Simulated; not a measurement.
# TbHgAu, r2SCAN: a self-consistent calculation at fixed positions

Program: an electronic-structure code (development build), plane waves with its own PAW datasets. The cell is a known structure type with other elements put in, then strained and with its atoms displaced. It was generated, and needn't be a real material.

## Input

Lengths are in Å, energies in eV and positions fractional. Keys for the starting density, mixing and convergence are left out.

```yaml
crystal:
  lattice:
    - [0.001964, 3.458481, 3.544488]
    - [3.456276, 0.074517, 3.471935]
    - [3.516741, 3.446394, 0.014052]
  atoms:
    - { symbol: Tb, position: [0.305099, 0.213942, 0.249958] }
    - { symbol: Hg, position: [0.491082, 0.454169, 0.538589] }
    - { symbol: Au, position: [0.963113, 0.002549, 0.993166] }
kpoints:
  mp_grid: { grid: [5, 5, 5], shift: [0.5, 0.5, 0.0] }
magnetization:
  spin_polarized: false
scf:
  occupations: { method: fermi_dirac }
  lower_state_search: standard
hamiltonian:
  pseudopotentials: { kind: paw }
  xc: r2scan
basis:
  ecutwfc: 500
```

## Result

- Free energy: -36943.4395 eV per cell, -12314.4798 eV per atom (its zero depends on the PAW datasets)
- Energy extrapolated to zero smearing: -36943.3366 eV per cell
- Valence electrons: 58
- k-points at the start of the run: 63
- Spin: not polarised

Electrons near each atom are the smooth valence density's integral over a sphere (radii in Å: Tb 1.40, Hg 1.40, Au 1.40). The spheres may overlap, only waves up to 11 Å⁻¹ are summed, and the values aren't ionic charges.

| Atom | Electrons |
|---|---|
| Tb 1 | 16.88 |
| Hg 2 | 18.67 |
| Au 3 | 17.89 |

Long-wave Fourier components of the smooth valence density, as its integral over the cell times exp(-iG·r), in electrons:

| h k l | d, Å | Re | Im |
|---|---|---|---|
| 1 1 1 | 4.038 | 0.48 | 15.9 |
| 1 0 0 | 4.034 | -5.85 | -10.6 |
| 0 0 1 | 4.015 | -0.32 | -9.60 |
| 0 1 0 | 3.923 | 2.92 | -17.8 |
| 1 1 0 | 3.500 | 13.3 | 9.16 |
| 0 1 1 | 3.485 | 14.6 | -1.93 |
| 1 0 1 | 3.414 | 14.1 | 5.34 |
| 1 0 -1 | 2.491 | 28.8 | 1.54 |
| 2 1 1 | 2.475 | 27.5 | 1.73 |
| 1 1 2 | 2.461 | 29.0 | 0.22 |
| 1 2 1 | 2.449 | 28.4 | 7.21 |
| 1 -1 0 | 2.417 | 27.0 | -5.25 |
| 0 1 -1 | 2.414 | 27.4 | 6.72 |
| 2 1 0 | 2.126 | 2.92 | 7.49 |

This state isn't known to be the ground state.
